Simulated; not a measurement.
# Si2Ni4, r2SCAN +U: a self-consistent calculation at fixed positions

Program: an electronic-structure code (development build), plane waves with its own PAW datasets. The cell is a known structure type with other elements put in, at an estimated volume. It was generated, and needn't be a real material.

## Input

Lengths are in Å, energies in eV and positions fractional. Keys for the starting density, mixing and convergence are left out.

```yaml
crystal:
  lattice:
    - [-2.737359, 2.737359, 2.329306]
    - [2.737359, -2.737359, 2.329306]
    - [2.737359, 2.737359, -2.329306]
  atoms:
    - { symbol: Si, position: [0.25, 0.25, 0.0] }
    - { symbol: Si, position: [0.75, 0.75, 0.0] }
    - { symbol: Ni, position: [0.6677, 0.1677, 0.8354] }
    - { symbol: Ni, position: [0.1677, 0.3323, 0.5] }
    - { symbol: Ni, position: [0.3323, 0.8323, 0.1646] }
    - { symbol: Ni, position: [0.8323, 0.6677, 0.5] }
kpoints:
  mp_grid: { grid: [5, 5, 5], shift: [0.5, 0.5, 0.5] }
magnetization:
  spin_polarized: false
scf:
  occupations: { method: fermi_dirac }
  lower_state_search: "off"
hamiltonian:
  pseudopotentials: { kind: paw }
  xc: r2scan
  hubbard:
    projectors: all-electron-ortho-atomic
    sites: [{ species: Ni, l: d, u_eff: 3.67 }]
basis:
  ecutwfc: 500
```

## Result

- Free energy: -24654.6139 eV per cell, -4109.1023 eV per atom (its zero depends on the PAW datasets)
- Energy extrapolated to zero smearing: -24654.5787 eV per cell
- Valence electrons: 80
- k-points at the start of the run: 18
- Spin: not polarised

Electrons near each atom are the smooth valence density's integral over a sphere (radii in Å: Si 1.40, Ni 1.38). The spheres may overlap, only waves up to 11 Å⁻¹ are summed, and the values aren't ionic charges.

| Atom | Electrons |
|---|---|
| Si 1 | 4.08 |
| Si 2 | 4.08 |
| Ni 3 | 17.95 |
| Ni 4 | 17.95 |
| Ni 5 | 17.95 |
| Ni 6 | 17.95 |

Eigenvalues of the Hubbard occupation matrices (for one spin):

- Ni 3 3d: 0.86 0.89 0.89 0.93 0.94
- Ni 4 3d: 0.86 0.89 0.89 0.93 0.94
- Ni 5 3d: 0.86 0.89 0.89 0.93 0.94
- Ni 6 3d: 0.86 0.89 0.89 0.93 0.94

Long-wave Fourier components of the smooth valence density, as its integral over the cell times exp(-iG·r), in electrons:

| h k l | d, Å | Re | Im |
|---|---|---|---|
| 0 0 1 | 3.871 | -11.1 | 0.00 |
| 1 -1 0 | 3.871 | -11.1 | 0.00 |
| 1 -1 1 | 2.737 | -25.3 | 0.00 |
| 1 -1 -1 | 2.737 | -25.3 | 0.00 |
| 1 1 -1 | 2.329 | 46.6 | 0.00 |
| 0 1 1 | 2.167 | 33.5 | 0.00 |
| 0 1 -2 | 2.167 | -33.5 | 0.00 |
| 1 0 1 | 2.167 | -33.5 | 0.00 |
| 1 0 -2 | 2.167 | 33.5 | 0.00 |
| 1 -2 0 | 2.167 | -33.5 | 0.00 |
| 1 -2 1 | 2.167 | 33.5 | 0.00 |
| 2 -1 0 | 2.167 | 33.5 | 0.00 |
| 2 -1 -1 | 2.167 | -33.5 | 0.00 |
| 0 2 -1 | 1.996 | -10.2 | 0.00 |

This state isn't known to be the ground state.
